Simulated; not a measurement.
# Cl8, PBE: a self-consistent calculation at fixed positions

Program: an electronic-structure code (development build), plane waves with its own PAW datasets. The cell is a known structure type with other elements put in, then strained and with its atoms displaced. It was generated, and needn't be a real material.

## Input

Lengths are in Å, energies in eV and positions fractional. Keys for the starting density, mixing and convergence are left out.

```yaml
crystal:
  lattice:
    - [7.771593, -0.075374, 0.059405]
    - [-3.951072, 6.458681, -0.102356]
    - [0.034114, -0.048176, 4.274515]
  atoms:
    - { symbol: Cl, position: [0.315335, 0.667046, 0.265359] }
    - { symbol: Cl, position: [0.677548, 0.319733, 0.759253] }
    - { symbol: Cl, position: [0.342705, 0.27658, 0.232057] }
    - { symbol: Cl, position: [0.125685, 0.416904, 0.728241] }
    - { symbol: Cl, position: [0.69751, 0.08292, 0.2421] }
    - { symbol: Cl, position: [0.616917, 0.742995, 0.773485] }
    - { symbol: Cl, position: [0.908987, 0.611453, 0.24325] }
    - { symbol: Cl, position: [0.273849, 0.908125, 0.769776] }
kpoints:
  mp_grid: { grid: [3, 3, 4], shift: [0.0, 0.0, 0.5] }
magnetization:
  spin_polarized: false
scf:
  occupations: { method: fermi_dirac, width: 0.0256 }
  lower_state_search: "off"
hamiltonian:
  pseudopotentials: { kind: paw }
  xc: pbe
basis:
  ecutwfc: 420
```

## Result

- Free energy: -8629.2733 eV per cell, -1078.6592 eV per atom (its zero depends on the PAW datasets)
- Energy extrapolated to zero smearing: -8629.2541 eV per cell
- Valence electrons: 56
- k-points at the start of the run: 18
- Spin: not polarised

Electrons near each atom are the smooth valence density's integral over a sphere (radii in Å: Cl 1.28). The spheres may overlap, only waves up to 11 Å⁻¹ are summed, and the values aren't ionic charges.

| Atom | Electrons |
|---|---|
| Cl 1 | 5.81 |
| Cl 2 | 5.81 |
| Cl 3 | 5.88 |
| Cl 4 | 5.88 |
| Cl 5 | 5.87 |
| Cl 6 | 5.88 |
| Cl 7 | 5.88 |
| Cl 8 | 5.87 |

Long-wave Fourier components of the smooth valence density, as its integral over the cell times exp(-iG·r), in electrons:

| h k l | d, Å | Re | Im |
|---|---|---|---|
| 1 -1 0 | 6.706 | -9.32 | 1.48 |
| 1 0 0 | 6.590 | -6.31 | -2.36 |
| 0 1 0 | 6.419 | -6.22 | 0.99 |
| 0 0 1 | 4.273 | 1.47 | -0.05 |
| 2 -1 0 | 3.885 | -0.81 | -3.90 |
| 1 -2 0 | 3.780 | 1.20 | 0.07 |
| 1 1 0 | 3.718 | -3.32 | 2.16 |
| 1 -1 1 | 3.645 | 0.25 | -1.78 |
| 0 1 -1 | 3.594 | 1.50 | -0.05 |
| 1 0 1 | 3.588 | -1.51 | -0.10 |
| 1 0 -1 | 3.583 | -0.62 | 1.62 |
| 1 -1 -1 | 3.564 | 0.85 | -0.72 |
| 0 1 1 | 3.521 | 0.35 | 0.44 |
| 2 -2 0 | 3.353 | -5.76 | 1.38 |

This state isn't known to be the ground state.
